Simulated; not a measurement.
# Cl8Fe2, PBEsol: a self-consistent calculation at fixed positions

Program: an electronic-structure code (development build), plane waves with its own PAW datasets. The cell is a known structure type with other elements put in, then strained and with its atoms displaced. It was generated, and needn't be a real material.

## Input

Lengths are in Å, energies in eV and positions fractional. Keys for the starting density, mixing and convergence are left out.

```yaml
crystal:
  lattice:
    - [-3.902731, 3.932616, 3.484641]
    - [3.935477, -3.915904, 3.502595]
    - [3.915244, 3.928417, -3.465927]
  atoms:
    - { symbol: Cl, position: [0.363, 0.800668, 0.593188] }
    - { symbol: Cl, position: [0.766722, 0.735359, 0.435782] }
    - { symbol: Cl, position: [0.740069, 0.796775, 0.912795] }
    - { symbol: Cl, position: [0.80344, 0.361152, 0.054117] }
    - { symbol: Cl, position: [0.611164, 0.181027, 0.425895] }
    - { symbol: Cl, position: [0.217735, 0.658991, 0.968145] }
    - { symbol: Cl, position: [0.277017, 0.213368, 0.070517] }
    - { symbol: Cl, position: [0.17153, 0.248699, 0.543929] }
    - { symbol: Fe, position: [0.138142, 0.877465, 0.224208] }
    - { symbol: Fe, position: [0.892022, 0.115349, 0.765897] }
kpoints:
  mp_grid: { grid: [4, 4, 3], shift: [0.0, 0.0, 0.0] }
magnetization:
  spin_polarized: false
scf:
  occupations: { method: fermi_dirac, width: 0.0377 }
  lower_state_search: "off"
hamiltonian:
  pseudopotentials: { kind: paw }
  xc: pbesol
basis:
  ecutwfc: 420
```

## Result

- Free energy: -17383.4735 eV per cell, -1738.3473 eV per atom (its zero depends on the PAW datasets)
- Energy extrapolated to zero smearing: -17383.4270 eV per cell
- Valence electrons: 88
- k-points at the start of the run: 26
- Spin: not polarised

Electrons near each atom are the smooth valence density's integral over a sphere (radii in Å: Cl 1.28, Fe 1.40). The spheres may overlap, only waves up to 11 Å⁻¹ are summed, and the values aren't ionic charges.

| Atom | Electrons |
|---|---|
| Cl 1 | 5.98 |
| Cl 2 | 6.03 |
| Cl 3 | 6.04 |
| Cl 4 | 6.03 |
| Cl 5 | 6.03 |
| Cl 6 | 6.09 |
| Cl 7 | 6.04 |
| Cl 8 | 6.03 |
| Fe 9 | 15.21 |
| Fe 10 | 15.16 |

Long-wave Fourier components of the smooth valence density, as its integral over the cell times exp(-iG·r), in electrons:

| h k l | d, Å | Re | Im |
|---|---|---|---|
| 0 0 1 | 5.564 | 4.02 | -0.22 |
| 1 -1 0 | 5.546 | 1.53 | 0.92 |
| 0 1 0 | 5.244 | 20.4 | 0.99 |
| 1 0 0 | 5.235 | 16.9 | -2.00 |
| 0 1 -1 | 5.210 | -14.0 | -0.30 |
| 1 0 -1 | 5.195 | 22.1 | -3.59 |
| 1 -1 1 | 3.930 | -31.5 | 0.97 |
| 1 -1 -1 | 3.925 | 28.4 | -4.82 |
| 1 1 -1 | 3.494 | 4.17 | 0.01 |
| 0 1 1 | 3.154 | 7.46 | 1.96 |
| 1 0 1 | 3.154 | -6.87 | 0.56 |
| 1 -2 0 | 3.142 | -6.60 | 2.24 |
| 2 -1 0 | 3.137 | -6.80 | 5.63 |
| 1 -2 1 | 3.136 | -11.6 | 2.92 |

This state isn't known to be the ground state.
